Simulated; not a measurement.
# Cl8, r2SCANh: a self-consistent calculation at fixed positions

Program: an electronic-structure code (development build), plane waves with its own PAW datasets. The cell is a known structure type with other elements put in, at an estimated volume, with no exact symmetry. It was generated, and needn't be a real material.

## Input

Lengths are in Å, energies in eV and positions fractional. Keys for the starting density, mixing and convergence are left out.

```yaml
crystal:
  lattice:
    - [-6.59615083, -0.16104811, 0.03789409]
    - [-0.21318209, -8.39978378, 0.1067609]
    - [-0.0272056, -0.05790413, 4.49619682]
  atoms:
    - { symbol: Cl, position: [0.995351, 0.894906, 0.126996] }
    - { symbol: Cl, position: [0.481533, 0.89413, 0.62643] }
    - { symbol: Cl, position: [0.986265, 0.60304, 0.625949] }
    - { symbol: Cl, position: [0.535049, 0.591609, 0.185532] }
    - { symbol: Cl, position: [0.998687, 0.087134, 0.872638] }
    - { symbol: Cl, position: [0.499548, 0.125991, 0.369482] }
    - { symbol: Cl, position: [0.003186, 0.402543, 0.377357] }
    - { symbol: Cl, position: [0.510556, 0.41765, 0.871704] }
kpoints:
  mp_grid: { grid: [2, 1, 2], shift: [0, 0, 0] }
magnetization:
  spin_polarized: false
scf:
  occupations: { method: fermi_dirac }
hamiltonian:
  pseudopotentials: { kind: paw }
  xc: r2scanh
basis:
  ecutwfc: 500
```

## Result

The hybrid ran on the mesh above. Its free energy and density were then corrected to a 3×2×4 mesh, by adding the change that an r2SCAN run showed between the two meshes.

- Free energy: -8667.5918 eV per cell, -1083.4490 eV per atom (its zero depends on the PAW datasets)
- Valence electrons: 56
- k-points at the start of the run: 4
- Spin: not polarised

Electrons near each atom are the smooth valence density's integral over a sphere (radii in Å: Cl 1.28). The spheres may overlap, only waves up to 11 Å⁻¹ are summed, and the values aren't ionic charges.

| Atom | Electrons |
|---|---|
| Cl 1 | 6.27 |
| Cl 2 | 5.98 |
| Cl 3 | 6.16 |
| Cl 4 | 6.13 |
| Cl 5 | 6.27 |
| Cl 6 | 5.98 |
| Cl 7 | 6.16 |
| Cl 8 | 6.12 |

Long-wave Fourier components of the smooth valence density, as its integral over the cell times exp(-iG·r), in electrons:

| h k l | d, Å | Re | Im |
|---|---|---|---|
| 0 1 0 | 8.390 | -1.18 | 0.49 |
| 1 0 0 | 6.590 | 0.19 | 1.61 |
| 1 1 0 | 5.312 | 0.75 | -0.97 |
| 1 -1 0 | 5.062 | 1.71 | -2.88 |
| 0 0 1 | 4.495 | -1.56 | -1.02 |
| 0 2 0 | 4.195 | 12.0 | -0.12 |
| 0 1 1 | 4.004 | 1.06 | 1.02 |
| 0 1 -1 | 3.921 | 1.98 | -1.19 |
| 1 0 1 | 3.732 | 1.90 | 1.80 |
| 1 0 -1 | 3.695 | 0.43 | -0.09 |
| 1 2 0 | 3.621 | 2.21 | 1.08 |
| 1 1 1 | 3.474 | 17.3 | 0.78 |
| 1 -2 0 | 3.462 | -0.57 | -0.03 |
| 1 1 -1 | 3.390 | 16.0 | 0.35 |

This state isn't known to be the ground state.
